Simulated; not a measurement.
# TeAg2V3Se6, r2SCAN: a self-consistent calculation at fixed positions

Program: an electronic-structure code (development build), plane waves with its own PAW datasets. The cell is a known structure type with other elements put in, at an estimated volume. It was generated, and needn't be a real material.

## Input

Lengths are in Å, energies in eV and positions fractional. Keys for the starting density, mixing and convergence are left out.

```yaml
crystal:
  lattice:
    - [2.884606, 4.996283, 0.0]
    - [-2.884606, 4.996283, 0.0]
    - [0.0, 0.0, 8.364821]
  atoms:
    - { symbol: Te, position: [0.0, 0.0, 0.0] }
    - { symbol: Ag, position: [0.3333, 0.3334, 0.0] }
    - { symbol: Ag, position: [0.6667, 0.6666, 0.0] }
    - { symbol: V, position: [0.3409, 0.6591, 0.5] }
    - { symbol: V, position: [0.6591, 0.0, 0.5] }
    - { symbol: V, position: [0.0, 0.3409, 0.5] }
    - { symbol: Se, position: [0.6667, 0.6666, 0.3153] }
    - { symbol: Se, position: [0.6666, 0.6667, 0.6847] }
    - { symbol: Se, position: [0.3333, 0.3334, 0.3153] }
    - { symbol: Se, position: [0.3333, 0.3333, 0.6847] }
    - { symbol: Se, position: [0.0, 0.0, 0.3254] }
    - { symbol: Se, position: [0.0, 0.0, 0.6746] }
kpoints:
  mp_grid: { grid: [4, 4, 2], shift: [0.0, 0.0, 0.5] }
magnetization:
  spin_polarized: false
scf:
  occupations: { method: methfessel_paxton, width: 0.013 }
  lower_state_search: "off"
hamiltonian:
  pseudopotentials: { kind: paw }
  xc: r2scan
basis:
  ecutwfc: 500
```

## Result

- Free energy: -63829.9240 eV per cell, -5319.1603 eV per atom (its zero depends on the PAW datasets)
- Energy extrapolated to zero smearing: -63829.9240 eV per cell
- Valence electrons: 189
- k-points at the start of the run: 10
- Spin: not polarised

Electrons near each atom are the smooth valence density's integral over a sphere (radii in Å: Te 1.40, Ag 1.40, V 1.40, Se 1.40). The spheres may overlap, only waves up to 11 Å⁻¹ are summed, and the values aren't ionic charges.

| Atom | Electrons |
|---|---|
| Te 1 | 14.03 |
| Ag 2 | 17.96 |
| Ag 3 | 17.96 |
| V 4 | 12.49 |
| V 5 | 12.49 |
| V 6 | 12.49 |
| Se 7 | 15.26 |
| Se 8 | 15.26 |
| Se 9 | 15.26 |
| Se 10 | 15.26 |
| Se 11 | 15.25 |
| Se 12 | 15.25 |

Long-wave Fourier components of the smooth valence density, as its integral over the cell times exp(-iG·r), in electrons:

| h k l | d, Å | Re | Im |
|---|---|---|---|
| 0 0 1 | 8.365 | -23.7 | 0.00 |
| 0 1 0 | 4.996 | -4.31 | 0.00 |
| 1 0 0 | 4.996 | -4.28 | 0.00 |
| 1 1 0 | 4.996 | -4.28 | 0.00 |
| 0 1 1 | 4.289 | -4.04 | 0.01 |
| 0 1 -1 | 4.289 | -4.04 | -0.01 |
| 1 0 1 | 4.289 | -4.02 | 0.00 |
| 1 0 -1 | 4.289 | -4.03 | 0.01 |
| 1 1 1 | 4.289 | -4.02 | 0.00 |
| 1 1 -1 | 4.289 | -4.03 | 0.01 |
| 0 0 2 | 4.182 | 22.3 | 0.00 |
| 0 1 2 | 3.207 | -1.75 | -0.01 |
| 0 1 -2 | 3.207 | -1.75 | 0.01 |
| 1 0 2 | 3.207 | -1.74 | 0.01 |

This state isn't known to be the ground state.
